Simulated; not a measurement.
# Tl4Pd2Sr2Zn, PBE: a self-consistent calculation at fixed positions

Program: an electronic-structure code (development build), plane waves with its own PAW datasets. The cell is a crystal's, with a point defect. It was generated, and needn't be a real material.

## Input

Lengths are in Å, energies in eV and positions fractional. Keys for the starting density, mixing and convergence are left out.

```yaml
crystal:
  lattice:
    - [4.530052, -0.113563, 0.044546]
    - [2.40405, -5.687581, 0.08339]
    - [-0.08073, 0.090477, -8.382081]
  atoms:
    - { symbol: Tl, position: [0.141124, 0.684904, 0.446117] }
    - { symbol: Tl, position: [0.85791, 0.286253, 0.948785] }
    - { symbol: Tl, position: [0.835771, 0.311965, 0.55738] }
    - { symbol: Tl, position: [0.157265, 0.71991, 0.050032] }
    - { symbol: Pd, position: [0.254952, 0.419739, 0.734982] }
    - { symbol: Pd, position: [0.643371, 0.592268, 0.215749] }
    - { symbol: Sr, position: [0.433936, 0.141411, 0.246933] }
    - { symbol: Sr, position: [0.560651, 0.860495, 0.763627] }
    - { symbol: Zn, position: [0.583886, 0.697952, 0.463112] }
kpoints:
  mp_grid: { grid: [4, 3, 2], shift: [0.5, 0.5, 0.0] }
magnetization:
  spin_polarized: false
scf:
  occupations: { method: fermi_dirac }
  lower_state_search: "off"
hamiltonian:
  pseudopotentials: { kind: paw }
  xc: pbe
basis:
  ecutwfc: 420
```

## Result

- Free energy: -70127.6580 eV per cell, -7791.9620 eV per atom (its zero depends on the PAW datasets)
- Energy extrapolated to zero smearing: -70127.5979 eV per cell
- Valence electrons: 120
- k-points at the start of the run: 12
- Spin: not polarised

Electrons near each atom are the smooth valence density's integral over a sphere (radii in Å: Tl 1.40, Pd 1.40, Sr 1.40, Zn 1.40). The spheres may overlap, only waves up to 11 Å⁻¹ are summed, and the values aren't ionic charges.

| Atom | Electrons |
|---|---|
| Tl 1 | 11.80 |
| Tl 2 | 11.35 |
| Tl 3 | 11.50 |
| Tl 4 | 11.45 |
| Pd 5 | 17.28 |
| Pd 6 | 17.64 |
| Sr 7 | 8.04 |
| Sr 8 | 8.10 |
| Zn 9 | 12.73 |

Long-wave Fourier components of the smooth valence density, as its integral over the cell times exp(-iG·r), in electrons:

| h k l | d, Å | Re | Im |
|---|---|---|---|
| 0 0 1 | 8.380 | -7.87 | -1.97 |
| 0 1 0 | 5.625 | -33.5 | 11.1 |
| 0 1 -1 | 4.716 | -13.6 | -6.33 |
| 0 1 1 | 4.625 | 24.4 | -6.63 |
| 1 1 0 | 4.272 | 3.62 | -11.4 |
| 0 0 2 | 4.190 | -2.01 | -3.66 |
| 1 0 0 | 4.128 | -8.14 | 1.93 |
| 1 1 -1 | 3.846 | 17.7 | 10.1 |
| 1 1 1 | 3.767 | -8.69 | -3.30 |
| 1 0 -1 | 3.717 | -5.47 | -11.6 |
| 1 0 1 | 3.690 | 17.4 | 7.55 |
| 0 1 -2 | 3.394 | 7.37 | 2.17 |
| 0 1 2 | 3.327 | 1.39 | 13.1 |
| 1 1 -2 | 3.030 | 24.4 | -4.99 |

This state isn't known to be the ground state.
